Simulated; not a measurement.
# Y2Te2Se, r2SCAN: a self-consistent calculation at fixed positions

Program: an electronic-structure code (development build), plane waves with its own PAW datasets. The cell is a known structure type with other elements put in, at an estimated volume. It was generated, and needn't be a real material.

## Input

Lengths are in Å, energies in eV and positions fractional. Keys for the starting density, mixing and convergence are left out.

```yaml
crystal:
  lattice:
    - [2.099799, 3.636955, 0.0]
    - [-2.099799, 3.636955, 0.0]
    - [0.0, -2.424636, 10.006637]
  atoms:
    - { symbol: "Y", position: [0.3942, 0.3942, 0.1826] }
    - { symbol: "Y", position: [0.6058, 0.6058, 0.8174] }
    - { symbol: Te, position: [0.7854, 0.7854, 0.3562] }
    - { symbol: Te, position: [0.2146, 0.2146, 0.6438] }
    - { symbol: Se, position: [0.0, 0.0, 0.0] }
kpoints:
  mp_grid: { grid: [5, 5, 2], shift: [0.0, 0.0, 0.0] }
magnetization:
  spin_polarized: false
scf:
  occupations: { method: fermi_dirac }
  lower_state_search: "off"
hamiltonian:
  pseudopotentials: { kind: paw }
  xc: r2scan
basis:
  ecutwfc: 500
```

## Result

- Free energy: -27195.9068 eV per cell, -5439.1814 eV per atom (its zero depends on the PAW datasets)
- Energy extrapolated to zero smearing: -27195.9055 eV per cell
- Valence electrons: 70
- k-points at the start of the run: 18
- Spin: not polarised

Electrons near each atom are the smooth valence density's integral over a sphere (radii in Å: Y 1.40, Te 1.40, Se 1.40). The spheres may overlap, only waves up to 11 Å⁻¹ are summed, and the values aren't ionic charges.

| Atom | Electrons |
|---|---|
| Y 1 | 8.79 |
| Y 2 | 8.79 |
| Te 3 | 14.24 |
| Te 4 | 14.24 |
| Se 5 | 15.17 |

Long-wave Fourier components of the smooth valence density, as its integral over the cell times exp(-iG·r), in electrons:

| h k l | d, Å | Re | Im |
|---|---|---|---|
| 0 0 1 | 10.007 | 4.77 | 0.00 |
| 0 0 2 | 5.003 | -3.01 | 0.00 |
| 1 0 0 | 3.611 | 7.13 | 0.00 |
| 0 1 0 | 3.611 | 7.13 | 0.00 |
| 1 1 -1 | 3.611 | 7.13 | 0.00 |
| 1 0 -1 | 3.535 | -4.45 | 0.00 |
| 0 1 -1 | 3.535 | -4.45 | 0.00 |
| 1 1 0 | 3.535 | -4.45 | 0.00 |
| 0 0 3 | 3.336 | 19.3 | 0.00 |
| 1 0 1 | 3.273 | 14.4 | 0.00 |
| 1 1 -2 | 3.273 | 14.4 | 0.00 |
| 0 1 1 | 3.273 | 14.4 | 0.00 |
| 1 0 -2 | 3.111 | 39.2 | 0.00 |
| 0 1 -2 | 3.111 | 39.2 | 0.00 |

This state isn't known to be the ground state.
